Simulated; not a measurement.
# C4B2N2, a composed functional: a self-consistent calculation at fixed positions

Program: an electronic-structure code (development build), plane waves with its own PAW datasets. The cell is strained, with displaced atoms. It was generated, and needn't be a real material.

## Input

Lengths are in Å, energies in eV and positions fractional. Keys for the starting density, mixing and convergence are left out.

```yaml
crystal:
  lattice:
    - [3.483017, 0.005194, 0.061492]
    - [0.00526, 3.538701, -0.075039]
    - [0.061478, -0.074084, 3.574719]
  atoms:
    - { symbol: C, position: [0.506323, 0.276193, 0.237777] }
    - { symbol: C, position: [0.507948, 0.728564, 0.756106] }
    - { symbol: B, position: [0.992629, 0.761393, 0.249327] }
    - { symbol: B, position: [0.011968, 0.275891, 0.743966] }
    - { symbol: "N", position: [0.269769, 0.991598, 0.986959] }
    - { symbol: "N", position: [0.728109, 0.998108, 0.466876] }
    - { symbol: C, position: [0.746008, 0.488507, 0.998896] }
    - { symbol: C, position: [0.285576, 0.507248, 0.464063] }
kpoints:
  mp_grid: { grid: [5, 5, 5], shift: [0.0, 0.5, 0.5] }
magnetization:
  spin_polarized: false
scf:
  occupations: { method: fermi_dirac }
  lower_state_search: "off"
hamiltonian:
  pseudopotentials: { kind: paw }
  xc: { exchange: { slater: 0.29, rpbe: 0.71 }, correlation: pbe }
basis:
  ecutwfc: 420
```

## Result

- Free energy: -2059.3987 eV per cell, -257.4248 eV per atom (its zero depends on the PAW datasets)
- Energy extrapolated to zero smearing: -2059.3986 eV per cell
- Valence electrons: 32
- k-points at the start of the run: 63
- Spin: not polarised

Electrons near each atom are the smooth valence density's integral over a sphere (radii in Å: C 1.06, B 1.15, N 1.02). The spheres may overlap, only waves up to 11 Å⁻¹ are summed, and the values aren't ionic charges.

| Atom | Electrons |
|---|---|
| C 1 | 5.05 |
| C 2 | 4.71 |
| B 3 | 4.63 |
| B 4 | 4.12 |
| N 5 | 5.49 |
| N 6 | 5.47 |
| C 7 | 5.08 |
| C 8 | 5.03 |

Long-wave Fourier components of the smooth valence density, as the integral over the cell of the density times exp(-iG·r), in electrons:

| h k l | d, Å | Re | Im |
|---|---|---|---|
| 0 0 1 | 3.571 | 0.36 | -1.09 |
| 0 1 0 | 3.536 | 0.82 | 0.19 |
| 1 0 0 | 3.481 | -3.27 | 0.24 |
| 0 1 -1 | 2.567 | 1.32 | -0.02 |
| 1 0 1 | 2.537 | 0.65 | -1.39 |
| 1 1 0 | 2.486 | 0.38 | -0.05 |
| 1 -1 0 | 2.476 | -0.05 | -0.07 |
| 0 1 1 | 2.462 | -1.36 | -0.25 |
| 1 0 -1 | 2.450 | -0.26 | -1.64 |
| 1 -1 1 | 2.088 | -3.43 | -7.64 |
| 1 1 -1 | 2.045 | -4.76 | -6.73 |
| 1 1 1 | 2.036 | 4.63 | -7.33 |
| 1 -1 -1 | 1.985 | 2.17 | -6.74 |
| 0 0 2 | 1.785 | 2.60 | 1.37 |

This state isn't known to be the ground state.
